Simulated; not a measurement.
# K2Se4Nb2, r2SCAN with spin-orbit coupling: a self-consistent calculation at fixed positions

Program: an electronic-structure code (development build), plane waves with its own PAW datasets. The cell matches entry 1538427 of the Crystallography Open Database, at 1.038 times its volume per atom.

## Input

Lengths are in Å, energies in eV and positions fractional. Keys for the starting density, mixing and convergence are left out.

```yaml
crystal:
  lattice:
    - [3.523373, 0.0, 0.0]
    - [-1.761686, 3.051332, 0.0]
    - [0.0, 0.0, 17.252378]
  atoms:
    - { symbol: K, position: [0.0, 0.0, 0.0] }
    - { symbol: K, position: [0.0, 0.0, 0.5] }
    - { symbol: Se, position: [0.3333, 0.6667, 0.152] }
    - { symbol: Se, position: [0.6666, 0.3333, 0.652] }
    - { symbol: Se, position: [0.3333, 0.6667, 0.348] }
    - { symbol: Se, position: [0.6667, 0.3334, 0.848] }
    - { symbol: Nb, position: [0.0, 0.0, 0.25], spin: 1, spin_axis: [0.0, 0.0, 1.0] }
    - { symbol: Nb, position: [0.0, 0.0, 0.75], spin: 1, spin_axis: [0.0, 0.0, 1.0] }
kpoints:
  mp_grid: { grid: [6, 6, 1], shift: [0.0, 0.0, 0.0] }
magnetization:
  noncollinear: true
  spin_orbit: true
scf:
  occupations: { method: fermi_dirac }
hamiltonian:
  pseudopotentials: { kind: paw_fr }
  xc: r2scan
basis:
  ecutwfc: 500
```

## Result

- Free energy: -34108.9848 eV per cell, -4263.6231 eV per atom (its zero depends on the PAW datasets)
- Energy extrapolated to zero smearing: -34108.9812 eV per cell
- Valence electrons: 108
- k-points at the start of the run: 21
- Spin: spinor wavefunctions, with every site's spin moment under 0.01 μB

Electrons near each atom are the smooth valence density's integral over a sphere (radii in Å: K 1.40, Se 1.40, Nb 1.40). The spheres may overlap, only waves up to 11 Å⁻¹ are summed, and the values aren't ionic charges.

| Atom | Electrons |
|---|---|
| K 1 | 7.88 |
| K 2 | 7.88 |
| Se 3 | 15.21 |
| Se 4 | 15.21 |
| Se 5 | 15.21 |
| Se 6 | 15.21 |
| Nb 7 | 11.27 |
| Nb 8 | 11.27 |

Long-wave Fourier components of the smooth valence density, as its integral over the cell times exp(-iG·r), in electrons:

| h k l | d, Å | Re | Im |
|---|---|---|---|
| 0 0 2 | 8.626 | -27.8 | 0.00 |
| 0 0 4 | 4.313 | -9.97 | 0.00 |
| 0 1 0 | 3.051 | 1.89 | 0.00 |
| 1 0 0 | 3.051 | 1.89 | 0.00 |
| 1 -1 0 | 3.051 | 1.89 | -0.01 |
| 0 1 1 | 3.005 | 30.9 | 0.00 |
| 0 1 -1 | 3.005 | -30.9 | 0.01 |
| 1 0 1 | 3.005 | -30.9 | 0.00 |
| 1 0 -1 | 3.005 | 30.9 | 0.01 |
| 1 -1 1 | 3.005 | 30.9 | 0.01 |
| 1 -1 -1 | 3.005 | -30.9 | -0.01 |
| 0 1 2 | 2.877 | 3.96 | -0.01 |
| 0 1 -2 | 2.877 | 3.97 | 0.00 |
| 1 0 2 | 2.877 | 3.96 | 0.01 |

This state isn't known to be the ground state.
